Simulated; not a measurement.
# Nb2P2S2, PBE: a self-consistent calculation at fixed positions

Program: an electronic-structure code (development build), plane waves with its own PAW datasets. The cell is strained, with displaced atoms. It was generated, and needn't be a real material.

## Input

Lengths are in Å, energies in eV and positions fractional. Keys for the starting density, mixing and convergence are left out.

```yaml
crystal:
  lattice:
    - [-0.0062, 0.001328, 4.801522]
    - [3.469092, 0.026786, -0.004511]
    - [1.783925, 5.982506, -2.401347]
  atoms:
    - { symbol: Nb, position: [0.669429, 0.855696, 0.24904], spin: 1, spin_axis: [-0.71634, 0.18539, -0.67268] }
    - { symbol: Nb, position: [0.379163, 0.127791, 0.763471], spin: 1, spin_axis: [0.72757, -0.66427, 0.17143] }
    - { symbol: P, position: [0.211925, 0.569989, 0.989207] }
    - { symbol: P, position: [0.765943, 0.547915, 0.993992] }
    - { symbol: S, position: [0.189869, 0.787987, 0.437936] }
    - { symbol: S, position: [0.773535, 0.195715, 0.587118] }
kpoints:
  mp_grid: { grid: [4, 5, 3], shift: [0.0, 0.5, 0.0] }
magnetization:
  noncollinear: true
  spin_orbit: false
scf:
  occupations: { method: fermi_dirac }
hamiltonian:
  pseudopotentials: { kind: paw }
  xc: pbe
basis:
  ecutwfc: 420
```

## Result

- Free energy: -12424.2613 eV per cell, -2070.7102 eV per atom (its zero depends on the PAW datasets)
- Energy extrapolated to zero smearing: -12424.2237 eV per cell
- Valence electrons: 48
- k-points at the start of the run: 31
- Spin: spinor wavefunctions, with every site's spin moment under 0.01 μB

Electrons near each atom are the smooth valence density's integral over a sphere (radii in Å: Nb 1.40, P 1.39, S 1.32). The spheres may overlap, only waves up to 11 Å⁻¹ are summed, and the values aren't ionic charges.

| Atom | Electrons |
|---|---|
| Nb 1 | 11.43 |
| Nb 2 | 11.49 |
| P 3 | 4.85 |
| P 4 | 5.04 |
| S 5 | 5.48 |
| S 6 | 5.40 |

Long-wave Fourier components of the smooth valence density, as its integral over the cell times exp(-iG·r), in electrons:

| h k l | d, Å | Re | Im |
|---|---|---|---|
| 0 0 1 | 5.969 | 0.03 | 1.04 |
| 1 0 0 | 4.456 | -8.20 | 2.07 |
| 1 0 -1 | 4.454 | -12.7 | 2.09 |
| 0 1 1 | 3.345 | 8.84 | 1.52 |
| 0 1 0 | 3.317 | 7.58 | 2.22 |
| 1 0 1 | 3.065 | 7.23 | -2.10 |
| 1 0 -2 | 3.063 | 4.42 | -1.44 |
| 0 0 2 | 2.985 | -6.70 | 0.95 |
| 1 -1 -1 | 2.815 | -8.05 | 2.52 |
| 1 1 0 | 2.808 | -8.14 | 2.10 |
| 0 1 2 | 2.635 | -11.4 | 1.16 |
| 0 1 -1 | 2.595 | -12.9 | -0.13 |
| 1 -1 -2 | 2.558 | -7.01 | -0.50 |
| 1 1 1 | 2.554 | -3.49 | -0.33 |

This state isn't known to be the ground state.
